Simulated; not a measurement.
# Be3F6, a composed functional: a self-consistent calculation at fixed positions

Program: an electronic-structure code (development build), plane waves with its own PAW datasets. The cell matches entry 1531931 of the Crystallography Open Database, at 1.023 times its volume per atom.

## Input

Lengths are in Å, energies in eV and positions fractional. Keys for the starting density, mixing and convergence are left out.

```yaml
crystal:
  lattice:
    - [2.46874, 4.275978, 0.0]
    - [-2.46874, 4.275978, 0.0]
    - [0.0, 0.0, 5.421151]
  atoms:
    - { symbol: Be, position: [0.5, 0.5, 0.0] }
    - { symbol: Be, position: [0.5, 0.0, 0.33333] }
    - { symbol: Be, position: [0.0, 0.5, 0.66667] }
    - { symbol: F, position: [0.211, 0.211, 0.5] }
    - { symbol: F, position: [0.789, 0.422, 0.83333] }
    - { symbol: F, position: [0.578, 0.211, 0.16667] }
    - { symbol: F, position: [0.789, 0.789, 0.5] }
    - { symbol: F, position: [0.211, 0.578, 0.83333] }
    - { symbol: F, position: [0.422, 0.789, 0.16667] }
kpoints:
  mp_grid: { grid: [4, 4, 4], shift: [0.0, 0.0, 0.0] }
magnetization:
  spin_polarized: false
scf:
  occupations: { method: fermi_dirac, width: 0.1122 }
  lower_state_search: "off"
hamiltonian:
  pseudopotentials: { kind: paw }
  xc:
    exchange: { pbe: { weight: 1.0, kappa: 0.92, mu: 0.2212 } }
    correlation: lyp
basis:
  ecutwfc: 420
```

## Result

- Free energy: -5152.7207 eV per cell, -572.5245 eV per atom (its zero depends on the PAW datasets)
- Energy extrapolated to zero smearing: -5152.7207 eV per cell
- Valence electrons: 48
- k-points at the start of the run: 12
- Spin: not polarised

Electrons near each atom are the smooth valence density's integral over a sphere (radii in Å: Be 1.31, F 0.96). The spheres may overlap, only waves up to 11 Å⁻¹ are summed, and the values aren't ionic charges.

| Atom | Electrons |
|---|---|
| Be 1 | 5.39 |
| Be 2 | 5.39 |
| Be 3 | 5.39 |
| F 4 | 6.81 |
| F 5 | 6.81 |
| F 6 | 6.81 |
| F 7 | 6.81 |
| F 8 | 6.81 |
| F 9 | 6.81 |

Long-wave Fourier components of the smooth valence density, as its integral over the cell times exp(-iG·r), in electrons:

| h k l | d, Å | Re | Im |
|---|---|---|---|
| 0 1 0 | 4.276 | -5.78 | 0.00 |
| 1 0 0 | 4.276 | -5.78 | 0.00 |
| 1 1 0 | 4.276 | -5.78 | 0.00 |
| 0 1 1 | 3.357 | -7.06 | -12.2 |
| 0 1 -1 | 3.357 | -7.06 | 12.2 |
| 1 0 1 | 3.357 | -7.06 | 12.2 |
| 1 0 -1 | 3.357 | -7.06 | -12.2 |
| 1 1 1 | 3.357 | 14.1 | 0.00 |
| 1 1 -1 | 3.357 | 14.1 | 0.00 |
| 1 -1 0 | 2.469 | -3.46 | 0.00 |
| 1 2 0 | 2.469 | -3.46 | 0.00 |
| 2 1 0 | 2.469 | -3.46 | 0.00 |
| 0 1 2 | 2.289 | 5.00 | -8.67 |
| 0 1 -2 | 2.289 | 5.00 | 8.67 |

This state isn't known to be the ground state.
